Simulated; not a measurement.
# Al3Se5, a composed functional: a self-consistent calculation at fixed positions

Program: an electronic-structure code (development build), plane waves with its own PAW datasets. The system is an isolated atom, molecule or cluster in a periodic box.

## Input

Lengths are in Å, energies in eV and positions fractional. Keys for the starting density, mixing and convergence are left out.

```yaml
crystal:
  lattice:
    - [13.161692, 0.0, 0.0]
    - [0.0, 15.887668, 0.0]
    - [0.0, 0.0, 15.216266]
  atoms:
    - { symbol: Al, position: [0.469861682, 0.550119733, 0.464090162], spin: 0.125 }
    - { symbol: Se, position: [0.466943491, 0.57312927, 0.623410839], spin: 0.125 }
    - { symbol: Al, position: [0.385315161, 0.430869829, 0.613852062], spin: 0.125 }
    - { symbol: Se, position: [0.380997959, 0.415923669, 0.443860424], spin: 0.125 }
    - { symbol: Se, position: [0.367815572, 0.674896216, 0.384174949], spin: 0.125 }
    - { symbol: Se, position: [0.632184428, 0.57033775, 0.386211614], spin: 0.125 }
    - { symbol: Al, position: [0.547865372, 0.689419619, 0.308122124], spin: 0.125 }
    - { symbol: Se, position: [0.47623711, 0.310580381, 0.691877876], spin: 0.125 }
kpoints:
  mp_grid: { grid: [1, 1, 1], shift: [0.0, 0.0, 0.0] }
magnetization:
  spin_polarized: true
scf:
  occupations: { method: fermi_dirac }
hamiltonian:
  pseudopotentials: { kind: paw }
  xc: { exchange: r2scan, correlation: pbe }
basis:
  ecutwfc: 500
```

## Result

- Free energy: -29008.5609 eV per cell, -3626.0701 eV per atom (its zero depends on the PAW datasets)
- Energy extrapolated to zero smearing: -29008.5001 eV per cell
- Valence electrons: 89
- k-points at the start of the run: 1
- Spin: collinear
- Total spin moment of the cell: about 2.9 μB

Electrons near each atom are the smooth valence density's integral over a sphere (radii in Å: Al 1.40, Se 1.40). The spheres may overlap, only waves up to 11 Å⁻¹ are summed, and the values aren't ionic charges. The spin moments are the program's own, from other spheres that don't overlap.

| Atom | Electrons | Spin moment, μB |
|---|---|---|
| Al 1 | 1.99 | -0.01 |
| Se 2 | 14.98 | 0.08 |
| Al 3 | 1.75 | -0.03 |
| Se 4 | 14.94 | 0.11 |
| Se 5 | 14.82 | 0.42 |
| Se 6 | 14.98 | 0.16 |
| Al 7 | 1.64 | 0.20 |
| Se 8 | 14.70 | 0.57 |

Long-wave Fourier components of the smooth valence density, as its integral over the cell times exp(-iG·r), in electrons:

| h k l | d, Å | Re | Im |
|---|---|---|---|
| 0 1 0 | 15.888 | -61.2 | 7.42 |
| 0 0 1 | 15.216 | -61.1 | -1.91 |
| 1 0 0 | 13.162 | -70.6 | -17.7 |
| 0 1 1 | 10.989 | 67.3 | -5.20 |
| 0 1 -1 | 10.989 | 22.6 | -12.1 |
| 1 1 0 | 10.136 | 46.2 | 6.51 |
| 1 -1 0 | 10.136 | 49.9 | 11.8 |
| 1 0 1 | 9.954 | 49.2 | 8.48 |
| 1 0 -1 | 9.954 | 44.9 | 19.9 |
| 1 1 1 | 8.435 | -55.0 | -3.37 |
| 1 1 -1 | 8.435 | -11.7 | -1.94 |
| 1 -1 1 | 8.435 | -22.0 | -9.17 |
| 1 -1 -1 | 8.435 | -49.9 | -17.9 |
| 0 2 0 | 7.944 | 8.06 | -13.6 |

This state isn't known to be the ground state.
